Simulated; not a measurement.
# Ni5RhS6, r2SCAN: a self-consistent calculation at fixed positions

Program: an electronic-structure code (development build), plane waves with its own PAW datasets. The cell is a crystal's, with a point defect. It was generated, and needn't be a real material.

## Input

Lengths are in Å, energies in eV and positions fractional. Keys for the starting density, mixing and convergence are left out.

```yaml
crystal:
  lattice:
    - [4.606772, 2.720359, 1.064496]
    - [-4.544749, 2.636323, 1.002586]
    - [-0.021509, -5.388571, 4.218568]
  atoms:
    - { symbol: Ni, position: [0.173597, 0.445038, 0.191114] }
    - { symbol: Ni, position: [0.708327, 0.980146, 0.707058] }
    - { symbol: Ni, position: [0.041522, 0.038782, 0.313195] }
    - { symbol: Ni, position: [0.556439, 0.556185, 0.81797] }
    - { symbol: Rh, position: [0.446364, 0.190353, 0.191636] }
    - { symbol: Ni, position: [0.940928, 0.671326, 0.676336] }
    - { symbol: S, position: [0.056509, 0.718378, 0.043629] }
    - { symbol: S, position: [0.553102, 0.224271, 0.553039] }
    - { symbol: S, position: [0.724426, 0.72515, 0.377404] }
    - { symbol: S, position: [0.224492, 0.230962, 0.888905] }
    - { symbol: S, position: [0.691859, 0.041949, 0.052381] }
    - { symbol: S, position: [0.198893, 0.572838, 0.554325] }
kpoints:
  mp_grid: { grid: [4, 4, 3], shift: [0.0, 0.0, 0.5] }
magnetization:
  spin_polarized: false
scf:
  occupations: { method: gaussian, width: 0.0278 }
  lower_state_search: "off"
hamiltonian:
  pseudopotentials: { kind: paw }
  xc: r2scan
basis:
  ecutwfc: 500
```

## Result

- Free energy: -41080.5342 eV per cell, -3423.3779 eV per atom (its zero depends on the PAW datasets)
- Energy extrapolated to zero smearing: -41080.5328 eV per cell
- Valence electrons: 143
- k-points at the start of the run: 26
- Spin: not polarised

Electrons near each atom are the smooth valence density's integral over a sphere (radii in Å: Ni 1.38, Rh 1.40, S 1.32). The spheres may overlap, only waves up to 11 Å⁻¹ are summed, and the values aren't ionic charges.

| Atom | Electrons |
|---|---|
| Ni 1 | 18.25 |
| Ni 2 | 18.13 |
| Ni 3 | 18.36 |
| Ni 4 | 18.28 |
| Rh 5 | 17.24 |
| Ni 6 | 18.57 |
| S 7 | 5.80 |
| S 8 | 5.83 |
| S 9 | 5.75 |
| S 10 | 5.74 |
| S 11 | 5.79 |
| S 12 | 5.69 |

Long-wave Fourier components of the smooth valence density, as its integral over the cell times exp(-iG·r), in electrons:

| h k l | d, Å | Re | Im |
|---|---|---|---|
| 0 0 1 | 5.876 | 0.28 | 1.32 |
| 1 0 -1 | 4.667 | 25.0 | 2.67 |
| 0 1 -1 | 4.592 | 23.0 | 0.81 |
| 1 -1 0 | 4.575 | 23.6 | 0.92 |
| 1 0 0 | 4.379 | 5.23 | 3.68 |
| 0 1 0 | 4.301 | -1.20 | 0.19 |
| 1 -1 1 | 3.620 | 2.38 | 2.21 |
| 1 -1 -1 | 3.600 | 0.02 | 5.90 |
| 1 0 -2 | 3.200 | -1.34 | 1.86 |
| 0 1 -2 | 3.183 | -1.35 | -2.22 |
| 0 0 2 | 2.938 | -47.2 | -15.2 |
| 1 0 1 | 2.932 | -47.2 | -21.3 |
| 0 1 1 | 2.903 | -38.7 | -17.3 |
| 1 1 -1 | 2.853 | 1.15 | -2.36 |

This state isn't known to be the ground state.
